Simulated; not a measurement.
# Yb2Zn2Sn2, r2SCAN +U: a self-consistent calculation at fixed positions

Program: an electronic-structure code (development build), plane waves with its own PAW datasets. The cell is strained, with displaced atoms. It was generated, and needn't be a real material.

## Input

Lengths are in Å, energies in eV and positions fractional. Keys for the starting density, mixing and convergence are left out.

```yaml
crystal:
  lattice:
    - [2.296829, 4.065835, 0.007472]
    - [-2.350032, 4.096552, 0.090901]
    - [-0.134162, 0.091332, 7.302727]
  atoms:
    - { symbol: Yb, position: [0.109002, 0.000673, 0.248597] }
    - { symbol: Yb, position: [0.002681, 0.947649, 0.759282] }
    - { symbol: Zn, position: [0.318681, 0.297896, 0.068022] }
    - { symbol: Zn, position: [0.697308, 0.663175, 0.576545] }
    - { symbol: Sn, position: [0.351717, 0.333674, 0.447617] }
    - { symbol: Sn, position: [0.6559, 0.698166, 0.957548] }
kpoints:
  mp_grid: { grid: [5, 5, 3], shift: [0.0, 0.0, 0.5] }
magnetization:
  spin_polarized: true
scf:
  occupations: { method: fermi_dirac }
hamiltonian:
  pseudopotentials: { kind: paw }
  xc: r2scan
  hubbard:
    projectors: all-electron-ortho-atomic
    sites: [{ species: Yb, l: f, u_eff: 6.9 }]
basis:
  ecutwfc: 500
```

## Result

- Free energy: -46341.4833 eV per cell, -7723.5806 eV per atom (its zero depends on the PAW datasets)
- Energy extrapolated to zero smearing: -46341.4729 eV per cell
- Valence electrons: 100
- k-points at the start of the run: 38
- Spin: collinear, with every site's spin moment under 0.01 μB

Electrons near each atom are the smooth valence density's integral over a sphere (radii in Å: Yb 1.40, Zn 1.40, Sn 1.40). The spheres may overlap, only waves up to 11 Å⁻¹ are summed, and the values aren't ionic charges.

| Atom | Electrons |
|---|---|
| Yb 1 | 22.28 |
| Yb 2 | 22.20 |
| Zn 3 | 11.42 |
| Zn 4 | 11.27 |
| Sn 5 | 12.40 |
| Sn 6 | 12.48 |

Long-wave Fourier components of the smooth valence density, as its integral over the cell times exp(-iG·r), in electrons:

| h k l | d, Å | Re | Im |
|---|---|---|---|
| 0 0 1 | 7.298 | 1.97 | -0.26 |
| 1 1 0 | 4.080 | 9.19 | -6.01 |
| 0 1 0 | 4.058 | 20.9 | 6.00 |
| 1 0 0 | 4.015 | 14.8 | -11.8 |
| 0 0 2 | 3.649 | -9.25 | -2.20 |
| 0 1 1 | 3.614 | -13.9 | 0.34 |
| 1 1 1 | 3.599 | -8.38 | -0.24 |
| 1 0 -1 | 3.547 | 23.7 | -5.53 |
| 1 1 -1 | 3.525 | 4.59 | -6.23 |
| 1 0 1 | 3.489 | -22.4 | 3.73 |
| 0 1 -1 | 3.483 | 22.5 | 2.84 |
| 0 1 2 | 2.774 | -40.1 | -1.97 |
| 1 1 2 | 2.753 | -43.0 | 11.6 |
| 1 0 -2 | 2.727 | -39.4 | 8.87 |

This state isn't known to be the ground state.
